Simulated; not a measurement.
# CuSb6FBa2, a composed functional: a self-consistent calculation at fixed positions

Program: an electronic-structure code (development build), plane waves with its own PAW datasets. The cell is a known structure type with other elements put in, at an estimated volume. It was generated, and needn't be a real material.

## Input

Lengths are in Å, energies in eV and positions fractional. Keys for the starting density, mixing and convergence are left out.

```yaml
crystal:
  lattice:
    - [0.0, 6.610665, 0.0]
    - [6.610665, 0.0, 0.0]
    - [3.305332, 3.305332, -5.110042]
  atoms:
    - { symbol: Cu, position: [0.0, 0.0, 0.0] }
    - { symbol: Sb, position: [0.244, 0.263, 0.0] }
    - { symbol: Sb, position: [0.263, 0.756, 0.0] }
    - { symbol: Sb, position: [0.756, 0.737, 0.0] }
    - { symbol: Sb, position: [0.737, 0.244, 0.0] }
    - { symbol: F, position: [0.5, 0.5, 0.0] }
    - { symbol: Sb, position: [0.281, 0.281, 0.438] }
    - { symbol: Sb, position: [0.719, 0.719, 0.562] }
    - { symbol: Ba, position: [0.75, 0.25, 0.5] }
    - { symbol: Ba, position: [0.25, 0.75, 0.5] }
kpoints:
  mp_grid: { grid: [2, 2, 2], shift: [0, 0, 0] }
magnetization:
  spin_polarized: false
scf:
  occupations: { method: fermi_dirac }
hamiltonian:
  pseudopotentials: { kind: paw }
  xc: { exchange: pbesol, correlation: pbesol, exx: { coeff: 0.132 } }
basis:
  ecutwfc: 420
```

## Result

The hybrid ran on the mesh above. Its free energy and density were then corrected to a 3×3×4 mesh, by adding the change that a PBEsol run showed between the two meshes.

- Free energy: -57677.3946 eV per cell, -5767.7395 eV per atom (its zero depends on the PAW datasets)
- Valence electrons: 136
- k-points at the start of the run: 4
- Spin: not polarised

Electrons near each atom are the smooth valence density's integral over a sphere (radii in Å: Cu 1.40, Sb 1.40, F 0.96, Ba 1.40). The spheres may overlap, only waves up to 11 Å⁻¹ are summed, and the values aren't ionic charges.

| Atom | Electrons |
|---|---|
| Cu 1 | 19.25 |
| Sb 2 | 13.20 |
| Sb 3 | 13.20 |
| Sb 4 | 13.20 |
| Sb 5 | 13.20 |
| F 6 | 6.87 |
| Sb 7 | 13.13 |
| Sb 8 | 13.13 |
| Ba 9 | 7.49 |
| Ba 10 | 7.49 |

Long-wave Fourier components of the smooth valence density, as its integral over the cell times exp(-iG·r), in electrons:

| h k l | d, Å | Re | Im |
|---|---|---|---|
| 0 1 1 | 5.551 | 5.08 | 0.00 |
| 1 0 1 | 5.551 | 5.08 | 0.00 |
| 0 1 0 | 5.551 | 5.08 | 0.00 |
| 1 0 0 | 5.551 | 5.08 | 0.00 |
| 0 0 1 | 5.110 | 36.3 | 0.00 |
| 1 -1 0 | 4.674 | 34.0 | 0.00 |
| 1 1 1 | 4.674 | 34.0 | 0.00 |
| 1 1 2 | 3.449 | 11.2 | 0.00 |
| 1 -1 1 | 3.449 | 11.2 | 0.00 |
| 1 -1 -1 | 3.449 | 11.2 | 0.00 |
| 1 1 0 | 3.449 | 11.2 | 0.00 |
| 0 2 1 | 3.305 | 9.80 | 0.00 |
| 2 0 1 | 3.305 | 9.80 | 0.00 |
| 0 1 2 | 3.028 | 18.4 | 0.00 |

This state isn't known to be the ground state.
